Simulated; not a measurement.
# Mg4Ni4In4, r2SCAN: a self-consistent calculation at fixed positions

Program: an electronic-structure code (development build), plane waves with its own PAW datasets. The cell is a known structure type with other elements put in, then strained and with its atoms displaced. It was generated, and needn't be a real material.

## Input

Lengths are in Å, energies in eV and positions fractional. Keys for the starting density, mixing and convergence are left out.

```yaml
crystal:
  lattice:
    - [6.754087, 0.075204, 0.016912]
    - [0.047296, 4.429216, 0.124227]
    - [0.018136, 0.211822, 7.269797]
  atoms:
    - { symbol: Mg, position: [0.012472, 0.255948, 0.661092] }
    - { symbol: Mg, position: [0.510901, 0.707739, 0.180413] }
    - { symbol: Mg, position: [0.522183, 0.291839, 0.819633] }
    - { symbol: Mg, position: [0.987617, 0.845918, 0.294948] }
    - { symbol: Ni, position: [0.342508, 0.316396, 0.466482] }
    - { symbol: Ni, position: [0.169967, 0.738685, 0.005888] }
    - { symbol: Ni, position: [0.822494, 0.275508, 0.029499] }
    - { symbol: Ni, position: [0.670986, 0.746505, 0.528886] }
    - { symbol: In, position: [0.176608, 0.172364, 0.106941] }
    - { symbol: In, position: [0.27356, 0.739932, 0.621614] }
    - { symbol: In, position: [0.741148, 0.22662, 0.391233] }
    - { symbol: In, position: [0.74711, 0.78814, 0.880718] }
kpoints:
  mp_grid: { grid: [3, 4, 3], shift: [0.0, 0.5, 0.0] }
magnetization:
  spin_polarized: false
scf:
  occupations: { method: fermi_dirac }
  lower_state_search: "off"
hamiltonian:
  pseudopotentials: { kind: paw }
  xc: r2scan
basis:
  ecutwfc: 500
```

## Result

- Free energy: -53531.3824 eV per cell, -4460.9485 eV per atom (its zero depends on the PAW datasets)
- Energy extrapolated to zero smearing: -53531.2910 eV per cell
- Valence electrons: 164
- k-points at the start of the run: 18
- Spin: not polarised

Electrons near each atom are the smooth valence density's integral over a sphere (radii in Å: Mg 1.40, Ni 1.38, In 1.40). The spheres may overlap, only waves up to 11 Å⁻¹ are summed, and the values aren't ionic charges.

| Atom | Electrons |
|---|---|
| Mg 1 | 8.93 |
| Mg 2 | 8.93 |
| Mg 3 | 8.99 |
| Mg 4 | 9.27 |
| Ni 5 | 17.60 |
| Ni 6 | 17.92 |
| Ni 7 | 17.73 |
| Ni 8 | 17.68 |
| In 9 | 12.01 |
| In 10 | 11.66 |
| In 11 | 11.79 |
| In 12 | 11.73 |

Long-wave Fourier components of the smooth valence density, as its integral over the cell times exp(-iG·r), in electrons:

| h k l | d, Å | Re | Im |
|---|---|---|---|
| 0 0 1 | 7.261 | 0.91 | -3.94 |
| 1 0 0 | 6.753 | 0.87 | 4.32 |
| 1 0 1 | 4.955 | 20.2 | -5.80 |
| 1 0 -1 | 4.935 | 23.8 | 5.72 |
| 0 1 0 | 4.423 | -2.51 | 1.05 |
| 0 1 1 | 3.877 | 0.09 | -3.21 |
| 1 1 0 | 3.737 | 15.1 | -1.09 |
| 0 1 -1 | 3.685 | 8.22 | 7.13 |
| 1 -1 0 | 3.664 | 8.73 | 8.52 |
| 0 0 2 | 3.631 | 41.2 | -8.52 |
| 1 1 1 | 3.393 | 21.2 | -16.3 |
| 2 0 0 | 3.376 | -30.7 | -8.21 |
| 1 -1 -1 | 3.332 | -26.3 | -5.74 |
| 1 1 -1 | 3.257 | 24.5 | 0.22 |

This state isn't known to be the ground state.
